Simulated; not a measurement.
# Sr4Cl8, r2SCAN: a self-consistent calculation at fixed positions

Program: an electronic-structure code (development build), plane waves with its own PAW datasets. The cell is a slab in vacuum. It was generated, and needn't be a real material.

## Input

Lengths are in Å, energies in eV and positions fractional. Keys for the starting density, mixing and convergence are left out.

```yaml
crystal:
  lattice:
    - [9.309331, 0.0, 0.0]
    - [-0.050353, 11.489846, 0.0]
    - [0.0, 0.0, 19.28942293]
  atoms:
    - { symbol: Sr, position: [0.136439, 0.796084, 0.440656] }
    - { symbol: Sr, position: [0.917803, 0.235748, 0.559344] }
    - { symbol: Sr, position: [0.667509, 0.683631, 0.55590194] }
    - { symbol: Sr, position: [0.416736, 0.314649, 0.4632827] }
    - { symbol: Cl, position: [0.128994, 0.111618, 0.46318416] }
    - { symbol: Cl, position: [0.901533, 0.903755, 0.55397341] }
    - { symbol: Cl, position: [0.642942, 0.405828, 0.5423044] }
    - { symbol: Cl, position: [0.396169, 0.615105, 0.45222855] }
    - { symbol: Cl, position: [0.821192, 0.621293, 0.44307447] }
    - { symbol: Cl, position: [0.182144, 0.40525, 0.54200114] }
    - { symbol: Cl, position: [0.39914, 0.896317, 0.5305313] }
    - { symbol: Cl, position: [0.679218, 0.096319, 0.44331597] }
kpoints:
  mp_grid: { grid: [2, 2, 1], shift: [0.0, 0.0, 0.0] }
magnetization:
  spin_polarized: false
scf:
  occupations: { method: fermi_dirac }
  lower_state_search: "off"
hamiltonian:
  pseudopotentials: { kind: paw }
  xc: r2scan
efield:
  axis: 3
  dipole_correction: true
basis:
  ecutwfc: 500
```

## Result

- Free energy: -22913.2167 eV per cell, -1909.4347 eV per atom (its zero depends on the PAW datasets)
- Energy extrapolated to zero smearing: -22913.2167 eV per cell
- Valence electrons: 96
- k-points at the start of the run: 4
- Spin: not polarised

Electrons near each atom are the smooth valence density's integral over a sphere (radii in Å: Sr 1.40, Cl 1.28). The spheres may overlap, only waves up to 11 Å⁻¹ are summed, and the values aren't ionic charges.

| Atom | Electrons |
|---|---|
| Sr 1 | 7.81 |
| Sr 2 | 7.83 |
| Sr 3 | 7.89 |
| Sr 4 | 7.88 |
| Cl 5 | 6.17 |
| Cl 6 | 6.16 |
| Cl 7 | 6.23 |
| Cl 8 | 6.18 |
| Cl 9 | 6.21 |
| Cl 10 | 6.21 |
| Cl 11 | 6.16 |
| Cl 12 | 6.14 |

Long-wave Fourier components of the smooth valence density, as its integral over the cell times exp(-iG·r), in electrons:

| h k l | d, Å | Re | Im |
|---|---|---|---|
| 0 0 1 | 19.289 | -89.8 | -0.25 |
| 0 1 0 | 11.490 | -2.98 | 1.02 |
| 0 1 1 | 9.871 | 4.82 | -1.52 |
| 0 1 -1 | 9.871 | 0.88 | 0.34 |
| 0 0 2 | 9.645 | 72.7 | 0.39 |
| 1 0 0 | 9.309 | -0.86 | 3.18 |
| 1 0 1 | 8.384 | -3.91 | -0.56 |
| 1 0 -1 | 8.384 | 6.46 | -4.17 |
| 0 1 2 | 7.387 | -5.82 | 1.17 |
| 0 1 -2 | 7.387 | 0.91 | -2.24 |
| 1 -1 0 | 7.249 | 12.4 | -0.37 |
| 1 1 0 | 7.218 | 8.82 | -3.23 |
| 1 -1 1 | 6.785 | -17.0 | 2.78 |
| 1 -1 -1 | 6.785 | -6.37 | -1.91 |

This state isn't known to be the ground state.
